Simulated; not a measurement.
# Sn2, a composed functional: a self-consistent calculation at fixed positions

Program: an electronic-structure code (development build), plane waves with its own PAW datasets. The cell is a known structure type with other elements put in, at an estimated volume. It was generated, and needn't be a real material.

## Input

Lengths are in Å, energies in eV and positions fractional. Keys for the starting density, mixing and convergence are left out.

```yaml
crystal:
  lattice:
    - [3.364334, 0.0, 0.0]
    - [-1.682167, 2.913603, 0.0]
    - [0.0, 0.0, 5.312339]
  atoms:
    - { symbol: Sn, position: [0.3333, 0.6667, 0.25] }
    - { symbol: Sn, position: [0.6666, 0.3333, 0.75] }
kpoints:
  mp_grid: { grid: [4, 4, 2], shift: [0, 0, 0] }
magnetization:
  spin_polarized: false
scf:
  occupations: { method: fermi_dirac, width: 0.03 }
hamiltonian:
  pseudopotentials: { kind: paw }
  xc:
    exchange: pbe
    correlation: pbe
    exx: { coeff: 0.387, omega: 0.301 }
basis:
  ecutwfc: 420
```

## Result

The hybrid ran on the mesh above. Its free energy and density were then corrected to a 6×6×4 mesh, by adding the change that a PBE run showed between the two meshes.

- Free energy: -12060.8863 eV per cell, -6030.4431 eV per atom (its zero depends on the PAW datasets)
- Valence electrons: 28
- k-points at the start of the run: 14
- Spin: not polarised

Electrons near each atom are the smooth valence density's integral over a sphere (radii in Å: Sn 1.40). The spheres may overlap, only waves up to 11 Å⁻¹ are summed, and the values aren't ionic charges.

| Atom | Electrons |
|---|---|
| Sn 1 | 12.11 |
| Sn 2 | 12.11 |

Long-wave Fourier components of the smooth valence density, as its integral over the cell times exp(-iG·r), in electrons:

| h k l | d, Å | Re | Im |
|---|---|---|---|
| 0 1 0 | 2.914 | -7.88 | 0.00 |
| 1 0 0 | 2.914 | -7.88 | 0.00 |
| 1 -1 0 | 2.914 | -7.88 | 0.00 |
| 0 0 2 | 2.656 | -14.5 | 0.00 |
| 0 1 1 | 2.555 | 12.1 | 0.00 |
| 0 1 -1 | 2.555 | -12.1 | 0.00 |
| 1 0 1 | 2.555 | -12.0 | 0.00 |
| 1 0 -1 | 2.555 | 12.0 | 0.00 |
| 1 -1 1 | 2.555 | 12.0 | 0.00 |
| 1 -1 -1 | 2.555 | -12.0 | 0.00 |
| 0 1 2 | 1.963 | 5.10 | 0.00 |
| 0 1 -2 | 1.963 | 5.10 | 0.00 |
| 1 0 2 | 1.963 | 5.10 | 0.00 |
| 1 0 -2 | 1.963 | 5.10 | 0.00 |

This state isn't known to be the ground state.
